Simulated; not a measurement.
# Ni2B2, revPBE: a self-consistent calculation at fixed positions

Program: an electronic-structure code (development build), plane waves with its own PAW datasets. The cell is a known structure type with other elements put in, at an estimated volume. It was generated, and needn't be a real material.

## Input

Lengths are in Å, energies in eV and positions fractional. Keys for the starting density, mixing and convergence are left out.

```yaml
crystal:
  lattice:
    - [3.027141, 0.0, 0.0]
    - [-1.513571, 2.621581, 0.0]
    - [0.0, 0.0, 3.951054]
  atoms:
    - { symbol: Ni, position: [0.0, 0.0, 0.0], spin: 1.39, spin_axis: [0.0, 0.0, 1.0] }
    - { symbol: Ni, position: [0.0, 0.0, 0.5], spin: 1.39, spin_axis: [1.0, 0.0, 0.0] }
    - { symbol: B, position: [0.3333, 0.6667, 0.25] }
    - { symbol: B, position: [0.6666, 0.3333, 0.75] }
kpoints:
  mp_grid: { grid: [7, 7, 5], shift: [0.0, 0.0, 0.0] }
magnetization:
  noncollinear: true
  spin_orbit: false
scf:
  occupations: { method: gaussian, width: 0.0674 }
hamiltonian:
  pseudopotentials: { kind: paw }
  xc: revpbe
basis:
  ecutwfc: 420
```

## Result

The moments were held by a constraint that the input above leaves out: spin_locking {"lock_directions": true}.

- Free energy: -11996.7180 eV per cell, -2999.1795 eV per atom (its zero depends on the PAW datasets)
- Energy extrapolated to zero smearing: -11996.7150 eV per cell
- Valence electrons: 42
- k-points at the start of the run: 48
- Spin: spinor wavefunctions, with every site's spin moment under 0.01 μB

Electrons near each atom are the smooth valence density's integral over a sphere (radii in Å: Ni 1.38, B 1.15). The spheres may overlap, only waves up to 11 Å⁻¹ are summed, and the values aren't ionic charges.

| Atom | Electrons |
|---|---|
| Ni 1 | 19.68 |
| Ni 2 | 19.68 |
| B 3 | 3.17 |
| B 4 | 3.17 |

Long-wave Fourier components of the smooth valence density, as the integral over the cell of the density times exp(-iG·r), in electrons:

| h k l | d, Å | Re | Im |
|---|---|---|---|
| 1 -1 0 | 2.622 | 24.2 | 0.00 |
| 1 0 0 | 2.622 | 24.2 | 0.00 |
| 0 1 0 | 2.622 | 24.2 | 0.00 |
| 1 -1 1 | 2.184 | 1.12 | 0.00 |
| 1 -1 -1 | 2.184 | -1.12 | 0.00 |
| 1 0 1 | 2.184 | -1.12 | 0.00 |
| 1 0 -1 | 2.184 | 1.12 | 0.00 |
| 0 1 1 | 2.184 | 1.12 | 0.00 |
| 0 1 -1 | 2.184 | -1.12 | 0.00 |
| 0 0 2 | 1.976 | 19.5 | 0.00 |
| 1 -1 2 | 1.578 | 16.6 | 0.00 |
| 1 -1 -2 | 1.578 | 16.6 | 0.00 |
| 1 0 2 | 1.578 | 16.6 | 0.00 |
| 1 0 -2 | 1.578 | 16.6 | 0.00 |
